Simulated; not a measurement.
# Li4Os2Si2O8, a composed functional: a self-consistent calculation at fixed positions

Program: an electronic-structure code (development build), plane waves with its own PAW datasets. The cell is a known structure type with other elements put in, at an estimated volume. It was generated, and needn't be a real material.

## Input

Lengths are in Å, energies in eV and positions fractional. Keys for the starting density, mixing and convergence are left out.

```yaml
crystal:
  lattice:
    - [6.386822, 0.0, 0.0]
    - [0.0, 5.444484, 0.0]
    - [0.0, 0.0, 5.058604]
  atoms:
    - { symbol: Li, position: [0.24615, 0.33081, 0.00692] }
    - { symbol: Li, position: [0.25385, 0.66919, 0.50692] }
    - { symbol: Li, position: [0.75385, 0.33081, 0.00692] }
    - { symbol: Li, position: [0.74615, 0.66919, 0.50692] }
    - { symbol: Os, position: [0.5, 0.82806, 0.99801] }
    - { symbol: Os, position: [0.0, 0.17194, 0.49801] }
    - { symbol: Si, position: [0.0, 0.83175, 0.00943] }
    - { symbol: Si, position: [0.5, 0.16825, 0.50943] }
    - { symbol: O, position: [0.21837, 0.68523, 0.89528] }
    - { symbol: O, position: [0.28163, 0.31477, 0.39528] }
    - { symbol: O, position: [0.78163, 0.68523, 0.89528] }
    - { symbol: O, position: [0.71837, 0.31477, 0.39528] }
    - { symbol: O, position: [0.0, 0.12537, 0.92156] }
    - { symbol: O, position: [0.5, 0.87463, 0.42156] }
    - { symbol: O, position: [0.5, 0.17326, 0.84733] }
    - { symbol: O, position: [0.0, 0.82674, 0.34733] }
kpoints:
  mp_grid: { grid: [3, 4, 4], shift: [0.5, 0.0, 0.0] }
magnetization:
  spin_polarized: false
scf:
  occupations: { method: fermi_dirac }
  lower_state_search: "off"
hamiltonian:
  pseudopotentials: { kind: paw }
  xc: { exchange: { rpw86: 0.23, pbe: 0.77 }, correlation: pbesol }
basis:
  ecutwfc: 420
```

## Result

- Free energy: -29500.8651 eV per cell, -1843.8041 eV per atom (its zero depends on the PAW datasets)
- Energy extrapolated to zero smearing: -29500.6979 eV per cell
- Valence electrons: 100
- k-points at the start of the run: 18
- Spin: not polarised

Electrons near each atom are the smooth valence density's integral over a sphere (radii in Å: Li 1.40, Os 1.40, Si 1.40, O 0.95). The spheres may overlap, only waves up to 11 Å⁻¹ are summed, and the values aren't ionic charges.

| Atom | Electrons |
|---|---|
| Li 1 | 3.50 |
| Li 2 | 3.50 |
| Li 3 | 3.50 |
| Li 4 | 3.50 |
| Os 5 | 14.93 |
| Os 6 | 14.93 |
| Si 7 | 6.22 |
| Si 8 | 6.22 |
| O 9 | 5.81 |
| O 10 | 5.81 |
| O 11 | 5.81 |
| O 12 | 5.81 |
| O 13 | 5.80 |
| O 14 | 5.80 |
| O 15 | 5.80 |
| O 16 | 5.80 |

Long-wave Fourier components of the smooth valence density, as its integral over the cell times exp(-iG·r), in electrons:

| h k l | d, Å | Re | Im |
|---|---|---|---|
| 0 1 0 | 5.444 | 14.4 | 0.00 |
| 1 1 0 | 4.143 | 0.00 | -11.9 |
| 1 -1 0 | 4.143 | 0.00 | 11.9 |
| 1 0 1 | 3.966 | -12.7 | -1.57 |
| 1 0 -1 | 3.966 | -12.7 | 1.57 |
| 0 1 1 | 3.706 | -1.04 | 17.5 |
| 0 1 -1 | 3.706 | 1.04 | 17.5 |
| 1 1 1 | 3.205 | -5.93 | -1.43 |
| 1 1 -1 | 3.205 | -5.93 | 1.43 |
| 1 -1 1 | 3.205 | -5.93 | -1.43 |
| 1 -1 -1 | 3.205 | -5.93 | 1.43 |
| 2 0 0 | 3.193 | 15.1 | 0.00 |
| 2 1 0 | 2.755 | 28.3 | 0.00 |
| 2 -1 0 | 2.755 | 28.3 | 0.00 |

This state isn't known to be the ground state.
